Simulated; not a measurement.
# Tm3SiMn3Ga2, PBE: a self-consistent calculation at fixed positions

Program: an electronic-structure code (development build), plane waves with its own PAW datasets. The cell is a slab in vacuum. It was generated, and needn't be a real material.

## Input

Lengths are in Å, energies in eV and positions fractional. Keys for the starting density, mixing and convergence are left out.

```yaml
crystal:
  lattice:
    - [6.697822, 0.0, 0.0]
    - [0.039342, 4.26151, 0.0]
    - [0.0, 0.0, 16.480138]
  atoms:
    - { symbol: Tm, position: [0.757686, 0.517297, 0.253101] }
    - { symbol: Tm, position: [0.317133, 0.486714, 0.206206] }
    - { symbol: Tm, position: [0.636007, 0.447687, 0.040185] }
    - { symbol: Si, position: [0.045906, 0.450322, 0.032752] }
    - { symbol: Mn, position: [0.947604, 0.952067, 0.138179] }
    - { symbol: Mn, position: [0.420343, 0.015527, 0.324846] }
    - { symbol: Mn, position: [0.279021, 0.011203, 0.029461] }
    - { symbol: Ga, position: [0.550621, 0.991639, 0.177773] }
    - { symbol: Ga, position: [0.089781, 0.032577, 0.289199] }
kpoints:
  mp_grid: { grid: [3, 4, 1], shift: [0.0, 0.0, 0.0] }
magnetization:
  spin_polarized: false
scf:
  occupations: { method: fermi_dirac }
  lower_state_search: "off"
hamiltonian:
  pseudopotentials: { kind: paw }
  xc: pbe
basis:
  ecutwfc: 420
```

## Result

- Free energy: -58624.6573 eV per cell, -6513.8508 eV per atom (its zero depends on the PAW datasets)
- Energy extrapolated to zero smearing: -58623.8716 eV per cell
- Valence electrons: 144
- k-points at the start of the run: 7
- Spin: not polarised

Electrons near each atom are the smooth valence density's integral over a sphere (radii in Å: Tm 1.40, Si 1.40, Mn 1.40, Ga 1.40). The spheres may overlap, only waves up to 11 Å⁻¹ are summed, and the values aren't ionic charges.

| Atom | Electrons |
|---|---|
| Tm 1 | 20.93 |
| Tm 2 | 21.02 |
| Tm 3 | 20.84 |
| Si 4 | 3.08 |
| Mn 5 | 14.13 |
| Mn 6 | 14.26 |
| Mn 7 | 14.10 |
| Ga 8 | 12.30 |
| Ga 9 | 12.11 |

Long-wave Fourier components of the smooth valence density, as its integral over the cell times exp(-iG·r), in electrons:

| h k l | d, Å | Re | Im |
|---|---|---|---|
| 0 0 1 | 16.480 | 51.3 | -102 |
| 0 0 2 | 8.240 | -33.9 | -33.9 |
| 1 0 0 | 6.697 | -20.9 | -1.89 |
| 1 0 1 | 6.205 | -10.1 | 16.1 |
| 1 0 -1 | 6.205 | -6.96 | -7.21 |
| 0 0 3 | 5.493 | 12.5 | 17.4 |
| 1 0 2 | 5.197 | 5.01 | 4.19 |
| 1 0 -2 | 5.197 | -9.24 | 0.12 |
| 0 1 0 | 4.261 | 0.87 | -6.27 |
| 1 0 3 | 4.247 | -5.69 | -2.79 |
| 1 0 -3 | 4.247 | -10.5 | -4.50 |
| 0 1 1 | 4.126 | -8.33 | -4.94 |
| 0 1 -1 | 4.126 | -6.00 | -3.19 |
| 0 0 4 | 4.120 | 34.9 | -16.7 |

This state isn't known to be the ground state.
